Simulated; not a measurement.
# Te4Sn4, r2SCAN: a self-consistent calculation at fixed positions

Program: an electronic-structure code (development build), plane waves with its own PAW datasets. The cell is strained, with displaced atoms. It was generated, and needn't be a real material.

## Input

Lengths are in Å, energies in eV and positions fractional. Keys for the starting density, mixing and convergence are left out.

```yaml
crystal:
  lattice:
    - [-6.358062, -0.076171, 0.008337]
    - [-0.008337, 0.003101, 6.430005]
    - [3.251033, 6.483026, 3.213935]
  atoms:
    - { symbol: Te, position: [0.786966, 0.220396, 0.49534] }
    - { symbol: Te, position: [0.229179, 0.742414, 0.485606] }
    - { symbol: Te, position: [0.982129, 0.580869, 0.928735] }
    - { symbol: Te, position: [0.518865, 0.015462, 0.005531] }
    - { symbol: Sn, position: [0.973659, 0.027639, 0.996819] }
    - { symbol: Sn, position: [0.525224, 0.471409, 0.033933] }
    - { symbol: Sn, position: [0.740449, 0.791749, 0.489874] }
    - { symbol: Sn, position: [0.282265, 0.208919, 0.517361] }
kpoints:
  mp_grid: { grid: [3, 3, 3], shift: [0.0, 0.5, 0.0] }
magnetization:
  spin_polarized: false
scf:
  occupations: { method: fermi_dirac }
  lower_state_search: "off"
hamiltonian:
  pseudopotentials: { kind: paw }
  xc: r2scan
basis:
  ecutwfc: 500
```

## Result

- Free energy: -52135.2928 eV per cell, -6516.9116 eV per atom (its zero depends on the PAW datasets)
- Energy extrapolated to zero smearing: -52135.2888 eV per cell
- Valence electrons: 120
- k-points at the start of the run: 14
- Spin: not polarised

Electrons near each atom are the smooth valence density's integral over a sphere (radii in Å: Te 1.40, Sn 1.40). The spheres may overlap, only waves up to 11 Å⁻¹ are summed, and the values aren't ionic charges.

| Atom | Electrons |
|---|---|
| Te 1 | 14.16 |
| Te 2 | 14.08 |
| Te 3 | 14.11 |
| Te 4 | 14.12 |
| Sn 5 | 12.04 |
| Sn 6 | 12.03 |
| Sn 7 | 12.16 |
| Sn 8 | 12.00 |

Long-wave Fourier components of the smooth valence density, as its integral over the cell times exp(-iG·r), in electrons:

| h k l | d, Å | Re | Im |
|---|---|---|---|
| 0 0 1 | 6.442 | -1.51 | 2.14 |
| 0 1 1 | 5.756 | -5.25 | -2.52 |
| 1 0 -1 | 5.755 | -3.80 | -1.88 |
| 0 1 0 | 5.751 | 9.46 | 1.50 |
| 1 0 0 | 5.647 | 1.85 | 6.79 |
| 1 1 0 | 4.527 | 1.26 | 10.7 |
| 1 -1 -1 | 4.515 | -0.68 | -4.77 |
| 1 1 -1 | 3.732 | -3.06 | 11.1 |
| 1 -1 -2 | 3.728 | -5.49 | 11.8 |
| 1 1 1 | 3.676 | -5.78 | -4.07 |
| 1 -1 0 | 3.667 | -5.68 | -3.78 |
| 1 0 -2 | 3.599 | 0.45 | -8.81 |
| 0 1 2 | 3.573 | 2.62 | -4.84 |
| 0 1 -1 | 3.570 | -3.41 | 2.53 |

This state isn't known to be the ground state.
